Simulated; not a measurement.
# Ag2Te4Ga2, PBE: a self-consistent calculation at fixed positions

Program: an electronic-structure code (development build), plane waves with its own PAW datasets. The cell is strained, with displaced atoms. It was generated, and needn't be a real material.

## Input

Lengths are in Å, energies in eV and positions fractional. Keys for the starting density, mixing and convergence are left out.

```yaml
crystal:
  lattice:
    - [0.055278, 6.211017, 0.02858]
    - [6.158035, 0.055278, -0.018806]
    - [3.124512, 3.106013, -5.940371]
  atoms:
    - { symbol: Ag, position: [0.019613, 0.007568, 0.993916] }
    - { symbol: Ag, position: [0.746838, 0.297362, 0.477307] }
    - { symbol: Te, position: [0.352034, 0.396862, 0.747289] }
    - { symbol: Te, position: [0.615319, 0.125224, 0.25284] }
    - { symbol: Te, position: [0.850541, 0.864795, 0.778483] }
    - { symbol: Te, position: [0.154671, 0.62082, 0.224462] }
    - { symbol: Ga, position: [0.481904, 0.481124, 0.002495] }
    - { symbol: Ga, position: [0.250224, 0.760229, 0.511152] }
kpoints:
  mp_grid: { grid: [3, 4, 3], shift: [0.0, 0.5, 0.0] }
magnetization:
  spin_polarized: false
scf:
  occupations: { method: fermi_dirac }
  lower_state_search: "off"
hamiltonian:
  pseudopotentials: { kind: paw }
  xc: pbe
basis:
  ecutwfc: 420
```

## Result

- Free energy: -50668.1764 eV per cell, -6333.5221 eV per atom (its zero depends on the PAW datasets)
- Energy extrapolated to zero smearing: -50668.1756 eV per cell
- Valence electrons: 128
- k-points at the start of the run: 18
- Spin: not polarised

Electrons near each atom are the smooth valence density's integral over a sphere (radii in Å: Ag 1.40, Te 1.40, Ga 1.40). The spheres may overlap, only waves up to 11 Å⁻¹ are summed, and the values aren't ionic charges.

| Atom | Electrons |
|---|---|
| Ag 1 | 18.25 |
| Ag 2 | 18.16 |
| Te 3 | 14.32 |
| Te 4 | 14.23 |
| Te 5 | 14.17 |
| Te 6 | 14.27 |
| Ga 7 | 12.20 |
| Ga 8 | 12.05 |

Long-wave Fourier components of the smooth valence density, as the integral over the cell of the density times exp(-iG·r), in electrons:

| h k l | d, Å | Re | Im |
|---|---|---|---|
| 0 0 1 | 5.945 | 4.31 | -1.18 |
| 1 0 0 | 5.526 | 2.34 | -0.12 |
| 1 0 1 | 5.484 | 9.72 | -5.08 |
| 0 1 1 | 5.481 | 4.21 | 5.64 |
| 0 1 0 | 5.454 | -0.89 | -4.97 |
| 1 1 1 | 4.412 | -0.16 | 3.51 |
| 1 -1 0 | 4.334 | 0.52 | -0.48 |
| 1 1 0 | 3.547 | 45.4 | 37.8 |
| 1 1 2 | 3.539 | 48.2 | -43.8 |
| 1 -1 -1 | 3.520 | 49.7 | -38.8 |
| 1 -1 1 | 3.484 | 43.7 | 47.1 |
| 1 0 -1 | 3.355 | 5.41 | -9.11 |
| 0 1 2 | 3.342 | 7.11 | 0.06 |
| 1 0 2 | 3.327 | -4.75 | 4.04 |

This state isn't known to be the ground state.
